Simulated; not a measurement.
# SCl2O2H4, r2SCAN: a self-consistent calculation at fixed positions

Program: an electronic-structure code (development build), plane waves with its own PAW datasets. The cell is a known structure type with other elements put in, at an estimated volume. It was generated, and needn't be a real material.

## Input

Lengths are in Å, energies in eV and positions fractional. Keys for the starting density, mixing and convergence are left out.

```yaml
crystal:
  lattice:
    - [3.802688, 4.516622, 0.0]
    - [3.802688, -4.516622, 0.0]
    - [0.571137, 0.0, -3.745532]
  atoms:
    - { symbol: S, position: [0.0, 0.0, 0.0] }
    - { symbol: Cl, position: [0.24089, 0.24089, 0.4415] }
    - { symbol: Cl, position: [0.75911, 0.75911, 0.5585] }
    - { symbol: O, position: [0.24432, 0.75568, 0.0] }
    - { symbol: O, position: [0.75568, 0.24432, 0.0] }
    - { symbol: H, position: [0.408189, 0.786764, 0.889308] }
    - { symbol: H, position: [0.213236, 0.591811, 0.110692] }
    - { symbol: H, position: [0.591811, 0.213236, 0.110692] }
    - { symbol: H, position: [0.786764, 0.408189, 0.889308] }
kpoints:
  mp_grid: { grid: [3, 3, 5], shift: [0.0, 0.0, 0.5] }
magnetization:
  spin_polarized: false
scf:
  occupations: { method: fermi_dirac, width: 0.026 }
  lower_state_search: "off"
hamiltonian:
  pseudopotentials: { kind: paw }
  xc: r2scan
basis:
  ecutwfc: 500
```

## Result

- Free energy: -4271.6952 eV per cell, -474.6328 eV per atom (its zero depends on the PAW datasets)
- Energy extrapolated to zero smearing: -4271.6914 eV per cell
- Valence electrons: 36
- k-points at the start of the run: 16
- Spin: not polarised

Electrons near each atom are the smooth valence density's integral over a sphere (radii in Å: S 1.32, Cl 1.28, O 0.95, H 0.66). The spheres may overlap, only waves up to 11 Å⁻¹ are summed, and the values aren't ionic charges.

| Atom | Electrons |
|---|---|
| S 1 | 4.79 |
| Cl 2 | 6.11 |
| Cl 3 | 6.11 |
| O 4 | 5.93 |
| O 5 | 5.93 |
| H 6 | 0.96 |
| H 7 | 0.96 |
| H 8 | 0.96 |
| H 9 | 0.96 |

Long-wave Fourier components of the smooth valence density, as its integral over the cell times exp(-iG·r), in electrons:

| h k l | d, Å | Re | Im |
|---|---|---|---|
| 0 1 0 | 5.779 | 4.72 | 0.00 |
| 1 0 0 | 5.779 | 4.72 | 0.00 |
| 1 -1 0 | 4.517 | 1.72 | 0.00 |
| 1 1 0 | 3.759 | 5.25 | 0.00 |
| 0 0 1 | 3.745 | 6.55 | 0.00 |
| 0 1 1 | 3.324 | -0.94 | 0.00 |
| 1 0 1 | 3.324 | -0.94 | 0.00 |
| 0 1 -1 | 2.989 | 4.60 | 0.00 |
| 1 0 -1 | 2.989 | 4.60 | 0.00 |
| 0 2 0 | 2.889 | -13.6 | 0.00 |
| 2 0 0 | 2.889 | -13.6 | 0.00 |
| 1 -1 1 | 2.883 | -13.5 | 0.00 |
| 1 -1 -1 | 2.883 | -13.5 | 0.00 |
| 1 1 1 | 2.879 | 18.1 | 0.00 |

This state isn't known to be the ground state.
